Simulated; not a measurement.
# Ta6Sb2, r2SCAN: a self-consistent calculation at fixed positions

Program: an electronic-structure code (development build), plane waves with its own PAW datasets. The cell is disordered. It was generated, and needn't be a real material.

## Input

Lengths are in Å, energies in eV and positions fractional. Keys for the starting density, mixing and convergence are left out.

```yaml
crystal:
  lattice:
    - [4.326482, -1.022252, 0.219475]
    - [-0.715253, 5.074458, 0.713242]
    - [-0.100925, -0.022128, 6.928772]
  atoms:
    - { symbol: Ta, position: [0.775679, 0.023325, 0.716353] }
    - { symbol: Ta, position: [0.8168, 0.554011, 0.60542] }
    - { symbol: Ta, position: [0.421791, 0.790763, 0.426172] }
    - { symbol: Ta, position: [0.045611, 0.071397, 0.265806] }
    - { symbol: Ta, position: [0.343938, 0.376283, 0.909579] }
    - { symbol: Ta, position: [0.986333, 0.695228, 0.980351] }
    - { symbol: Sb, position: [0.55108, 0.997979, 0.065296] }
    - { symbol: Sb, position: [0.650995, 0.332758, 0.295129] }
kpoints:
  mp_grid: { grid: [4, 4, 3], shift: [0.0, 0.0, 0.0] }
magnetization:
  spin_polarized: false
scf:
  occupations: { method: tetrahedron }
  lower_state_search: "off"
hamiltonian:
  pseudopotentials: { kind: paw }
  xc: r2scan
basis:
  ecutwfc: 500
```

## Result

- Free energy: -72653.8693 eV per cell, -9081.7337 eV per atom (its zero depends on the PAW datasets)
- Valence electrons: 108
- k-points at the start of the run: 26
- Spin: not polarised

Electrons near each atom are the smooth valence density's integral over a sphere (radii in Å: Ta 1.40, Sb 1.40). The spheres may overlap, only waves up to 11 Å⁻¹ are summed, and the values aren't ionic charges.

| Atom | Electrons |
|---|---|
| Ta 1 | 11.44 |
| Ta 2 | 11.61 |
| Ta 3 | 11.65 |
| Ta 4 | 11.77 |
| Ta 5 | 11.44 |
| Ta 6 | 11.52 |
| Sb 7 | 14.07 |
| Sb 8 | 13.92 |

Long-wave Fourier components of the smooth valence density, as its integral over the cell times exp(-iG·r), in electrons:

| h k l | d, Å | Re | Im |
|---|---|---|---|
| 0 0 1 | 6.836 | 6.68 | -8.87 |
| 0 1 0 | 4.779 | 7.49 | -0.70 |
| 0 1 1 | 4.248 | -2.25 | -12.4 |
| 1 0 0 | 4.148 | -7.22 | 16.0 |
| 1 -1 0 | 3.909 | -6.19 | -5.19 |
| 1 0 1 | 3.698 | -3.85 | -1.34 |
| 0 1 -1 | 3.652 | 11.9 | 4.61 |
| 1 -1 -1 | 3.461 | 7.65 | -7.34 |
| 0 0 2 | 3.418 | 0.94 | 3.93 |
| 1 0 -1 | 3.411 | 2.81 | -14.4 |
| 1 -1 1 | 3.329 | -4.86 | 4.74 |
| 0 1 2 | 3.018 | -2.68 | 11.1 |
| 1 0 2 | 2.764 | 6.76 | -13.8 |
| 1 1 0 | 2.688 | 0.10 | 6.00 |

This state isn't known to be the ground state.
